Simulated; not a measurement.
# Se4FeSb2, r2SCAN: a self-consistent calculation at fixed positions

Program: an electronic-structure code (development build), plane waves with its own PAW datasets. The cell is a known structure type with other elements put in, at an estimated volume. It was generated, and needn't be a real material.

## Input

Lengths are in Å, energies in eV and positions fractional. Keys for the starting density, mixing and convergence are left out.

```yaml
crystal:
  lattice:
    - [0.0, 5.83493271, 0.0]
    - [5.83493271, 0.0, 0.0]
    - [2.91746636, 2.91746636, -5.53064426]
  atoms:
    - { symbol: Se, position: [0.382, 0.361, 0.766] }
    - { symbol: Se, position: [0.639, 0.148, 0.234] }
    - { symbol: Se, position: [0.852, 0.873, 0.766] }
    - { symbol: Se, position: [0.127, 0.618, 0.234] }
    - { symbol: Fe, position: [0.25, 0.75, 0.5] }
    - { symbol: Sb, position: [0.75, 0.25, 0.5] }
    - { symbol: Sb, position: [0.0, 0.0, 0.0] }
kpoints:
  mp_grid: { grid: [4, 4, 3], shift: [0.0, 0.0, 0.0] }
magnetization:
  spin_polarized: false
scf:
  occupations: { method: fermi_dirac }
  lower_state_search: "off"
hamiltonian:
  pseudopotentials: { kind: paw }
  xc: r2scan
basis:
  ecutwfc: 500
```

## Result

- Free energy: -39391.6421 eV per cell, -5627.3774 eV per atom (its zero depends on the PAW datasets)
- Energy extrapolated to zero smearing: -39391.4993 eV per cell
- Valence electrons: 110
- k-points at the start of the run: 26
- Spin: not polarised

Electrons near each atom are the smooth valence density's integral over a sphere (radii in Å: Se 1.40, Fe 1.40, Sb 1.40). The spheres may overlap, only waves up to 11 Å⁻¹ are summed, and the values aren't ionic charges.

| Atom | Electrons |
|---|---|
| Se 1 | 15.16 |
| Se 2 | 15.16 |
| Se 3 | 15.16 |
| Se 4 | 15.16 |
| Fe 5 | 15.21 |
| Sb 6 | 13.31 |
| Sb 7 | 13.30 |

Long-wave Fourier components of the smooth valence density, as its integral over the cell times exp(-iG·r), in electrons:

| h k l | d, Å | Re | Im |
|---|---|---|---|
| 0 0 1 | 5.531 | -8.64 | 0.00 |
| 0 1 0 | 5.161 | 10.8 | -0.37 |
| 0 1 1 | 5.161 | 10.8 | 0.37 |
| 1 0 0 | 5.161 | 10.8 | 0.37 |
| 1 0 1 | 5.161 | 10.8 | -0.37 |
| 1 1 1 | 4.126 | -13.3 | 0.00 |
| 1 -1 0 | 4.126 | -13.3 | 0.00 |
| 1 1 0 | 3.307 | 31.0 | 45.8 |
| 1 1 2 | 3.307 | 31.0 | -45.8 |
| 1 -1 1 | 3.307 | 31.0 | 45.8 |
| 1 -1 -1 | 3.307 | 31.0 | -45.8 |
| 0 1 2 | 3.117 | 9.72 | 4.99 |
| 0 1 -1 | 3.117 | 9.72 | -4.99 |
| 1 0 2 | 3.117 | 9.72 | -4.99 |

This state isn't known to be the ground state.
